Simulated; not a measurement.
# Pr3Mg3Pt3, r2SCAN: a self-consistent calculation at fixed positions

Program: an electronic-structure code (development build), plane waves with its own PAW datasets. The cell matches entry 7222778 of the Crystallography Open Database, at 0.997 times its volume per atom.

## Input

Lengths are in Å, energies in eV and positions fractional. Keys for the starting density, mixing and convergence are left out.

```yaml
crystal:
  lattice:
    - [7.516688, 0.0, 0.0]
    - [-3.758344, 6.509647, 0.0]
    - [0.0, 0.0, 4.122918]
  atoms:
    - { symbol: Pr, position: [0.5862, 0.0, 0.0] }
    - { symbol: Pr, position: [0.4138, 0.4138, 0.0] }
    - { symbol: Pr, position: [0.0, 0.5862, 0.0] }
    - { symbol: Mg, position: [0.2391, 0.0, 0.5] }
    - { symbol: Mg, position: [0.7609, 0.7609, 0.5] }
    - { symbol: Mg, position: [0.0, 0.2391, 0.5] }
    - { symbol: Pt, position: [0.0, 0.0, 0.0] }
    - { symbol: Pt, position: [0.6667, 0.3333, 0.5] }
    - { symbol: Pt, position: [0.3333, 0.6667, 0.5] }
kpoints:
  mp_grid: { grid: [3, 3, 5], shift: [0.0, 0.0, 0.0] }
magnetization:
  spin_polarized: false
scf:
  occupations: { method: fermi_dirac }
  lower_state_search: standard
hamiltonian:
  pseudopotentials: { kind: paw }
  xc: r2scan
basis:
  ecutwfc: 500
```

## Result

- Free energy: -64240.1374 eV per cell, -7137.7930 eV per atom (its zero depends on the PAW datasets)
- Valence electrons: 123
- Spin: not polarised

Electrons near each atom are the smooth valence density's integral over a sphere (radii in Å: Pr 1.40, Mg 1.40, Pt 1.40). The spheres may overlap, only waves up to 11 Å⁻¹ are summed, and the values aren't ionic charges.

| Atom | Electrons |
|---|---|
| Pr 1 | 10.40 |
| Pr 2 | 10.40 |
| Pr 3 | 10.40 |
| Mg 4 | 9.08 |
| Mg 5 | 9.08 |
| Mg 6 | 9.08 |
| Pt 7 | 17.10 |
| Pt 8 | 17.04 |
| Pt 9 | 17.04 |

Long-wave Fourier components of the smooth valence density, as its integral over the cell times exp(-iG·r), in electrons:

| h k l | d, Å | Re | Im |
|---|---|---|---|
| 1 0 0 | 6.510 | 2.82 | 0.00 |
| 0 1 0 | 6.510 | 2.82 | 0.00 |
| 1 -1 0 | 6.510 | 2.80 | 0.00 |
| 0 0 1 | 4.123 | -14.1 | 0.00 |
| 1 1 0 | 3.758 | 23.2 | -0.54 |
| 2 -1 0 | 3.758 | 23.3 | 0.54 |
| 1 -2 0 | 3.758 | 23.3 | -0.54 |
| 0 1 1 | 3.483 | 11.4 | 0.00 |
| 0 1 -1 | 3.483 | 11.4 | -0.01 |
| 1 0 1 | 3.483 | 11.4 | 0.00 |
| 1 0 -1 | 3.483 | 11.4 | -0.01 |
| 1 -1 1 | 3.483 | 11.4 | -0.01 |
| 1 -1 -1 | 3.483 | 11.4 | 0.01 |
| 2 0 0 | 3.255 | 4.82 | 0.01 |

This state isn't known to be the ground state.
